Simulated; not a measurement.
# Au4Br4, a composed functional: a self-consistent calculation at fixed positions

Program: an electronic-structure code (development build), plane waves with its own PAW datasets. The cell is strained, with displaced atoms. It was generated, and needn't be a real material.

## Input

Lengths are in Å, energies in eV and positions fractional. Keys for the starting density, mixing and convergence are left out.

```yaml
crystal:
  lattice:
    - [-3.435072, 3.52251, 4.688644]
    - [3.42677, -3.435041, 4.616806]
    - [3.45044, 3.45041, -4.623033]
  atoms:
    - { symbol: Au, position: [0.017827, 0.038271, 0.025386] }
    - { symbol: Au, position: [0.015328, 0.485508, 0.038098] }
    - { symbol: Au, position: [0.524262, 0.018238, 0.552933] }
    - { symbol: Au, position: [0.005347, 0.997335, 0.503053] }
    - { symbol: Br, position: [0.451853, 0.177323, 0.22634] }
    - { symbol: Br, position: [0.173079, 0.431103, 0.728659] }
    - { symbol: Br, position: [0.535108, 0.834224, 0.74094] }
    - { symbol: Br, position: [0.827114, 0.589632, 0.229861] }
kpoints:
  mp_grid: { grid: [3, 3, 4], shift: [0.0, 0.0, 0.0] }
magnetization:
  spin_polarized: false
scf:
  occupations: { method: tetrahedron }
  lower_state_search: "off"
hamiltonian:
  pseudopotentials: { kind: paw }
  xc: { exchange: r2scan, correlation: pbesol }
basis:
  ecutwfc: 500
```

## Result

- Free energy: -63904.9333 eV per cell, -7988.1167 eV per atom (its zero depends on the PAW datasets)
- Valence electrons: 104
- k-points at the start of the run: 19
- Spin: not polarised

Electrons near each atom are the smooth valence density's integral over a sphere (radii in Å: Au 1.40, Br 1.40). The spheres may overlap, only waves up to 11 Å⁻¹ are summed, and the values aren't ionic charges.

| Atom | Electrons |
|---|---|
| Au 1 | 17.69 |
| Au 2 | 18.02 |
| Au 3 | 18.00 |
| Au 4 | 17.95 |
| Br 5 | 6.10 |
| Br 6 | 6.16 |
| Br 7 | 6.49 |
| Br 8 | 6.71 |

Long-wave Fourier components of the smooth valence density, as its integral over the cell times exp(-iG·r), in electrons:

| h k l | d, Å | Re | Im |
|---|---|---|---|
| 1 0 0 | 5.630 | 27.2 | -1.92 |
| 1 0 -1 | 5.535 | 24.9 | 7.30 |
| 0 1 -1 | 5.530 | -26.6 | -11.0 |
| 0 1 0 | 5.526 | 27.7 | -6.53 |
| 0 0 1 | 4.907 | 0.60 | -0.72 |
| 1 -1 0 | 4.885 | -1.96 | 4.54 |
| 1 1 -1 | 4.652 | -1.91 | -5.83 |
| 1 -1 1 | 3.486 | -13.5 | -1.50 |
| 1 -1 -1 | 3.439 | 12.6 | 6.55 |
| 1 1 0 | 3.396 | -10.7 | -0.90 |
| 2 0 -1 | 3.394 | -8.75 | 0.91 |
| 1 1 -2 | 3.356 | 11.8 | -13.8 |
| 0 2 -1 | 3.345 | 9.05 | -3.34 |
| 1 0 1 | 2.968 | 23.9 | -11.4 |

This state isn't known to be the ground state.
